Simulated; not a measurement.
# O4Ba2Zr, r2SCAN: a self-consistent calculation at fixed positions

Program: an electronic-structure code (development build), plane waves with its own PAW datasets. The cell is strained, with displaced atoms. It was generated, and needn't be a real material.

## Input

Lengths are in Å, energies in eV and positions fractional. Keys for the starting density, mixing and convergence are left out.

```yaml
crystal:
  lattice:
    - [0.010997, 4.221141, -0.042994]
    - [4.117884, 0.010997, 0.011002]
    - [2.046663, 2.185538, -6.842342]
  atoms:
    - { symbol: O, position: [0.197739, 0.180651, 0.655551] }
    - { symbol: O, position: [0.805535, 0.813899, 0.34764] }
    - { symbol: Ba, position: [0.382885, 0.336132, 0.301958] }
    - { symbol: Ba, position: [0.638344, 0.657379, 0.692286] }
    - { symbol: Zr, position: [0.003704, 0.990828, 0.996389] }
    - { symbol: O, position: [0.503248, 0.996033, 0.003968] }
    - { symbol: O, position: [0.000494, 0.508304, 0.995218] }
kpoints:
  mp_grid: { grid: [5, 5, 3], shift: [0.5, 0.0, 0.5] }
magnetization:
  spin_polarized: false
scf:
  occupations: { method: fermi_dirac }
  lower_state_search: "off"
hamiltonian:
  pseudopotentials: { kind: paw }
  xc: r2scan
basis:
  ecutwfc: 500
```

## Result

- Free energy: -18410.7361 eV per cell, -2630.1052 eV per atom (its zero depends on the PAW datasets)
- Energy extrapolated to zero smearing: -18410.7361 eV per cell
- Valence electrons: 56
- k-points at the start of the run: 38
- Spin: not polarised

Electrons near each atom are the smooth valence density's integral over a sphere (radii in Å: O 0.95, Ba 1.40, Zr 1.40). The spheres may overlap, only waves up to 11 Å⁻¹ are summed, and the values aren't ionic charges.

| Atom | Electrons |
|---|---|
| O 1 | 5.64 |
| O 2 | 5.64 |
| Ba 3 | 7.43 |
| Ba 4 | 7.44 |
| Zr 5 | 10.22 |
| O 6 | 5.75 |
| O 7 | 5.79 |

Long-wave Fourier components of the smooth valence density, as the integral over the cell of the density times exp(-iG·r), in electrons:

| h k l | d, Å | Re | Im |
|---|---|---|---|
| 0 0 1 | 6.825 | 9.70 | 0.23 |
| 1 0 1 | 4.056 | 9.20 | 0.48 |
| 1 0 0 | 4.009 | 3.78 | 0.37 |
| 0 1 0 | 3.948 | 6.25 | 0.82 |
| 0 1 1 | 3.937 | 6.60 | 0.51 |
| 0 0 2 | 3.413 | 6.29 | 0.19 |
| 1 0 2 | 3.126 | 3.98 | 0.80 |
| 1 0 -1 | 3.063 | 3.41 | -1.00 |
| 0 1 -1 | 3.061 | 3.75 | 0.60 |
| 0 1 2 | 3.045 | 3.29 | 0.87 |
| 1 1 1 | 2.955 | 12.3 | 0.33 |
| 1 -1 0 | 2.939 | 12.2 | -1.30 |
| 1 1 2 | 2.722 | -9.11 | 0.67 |
| 1 -1 1 | 2.718 | -10.6 | 0.02 |

This state isn't known to be the ground state.
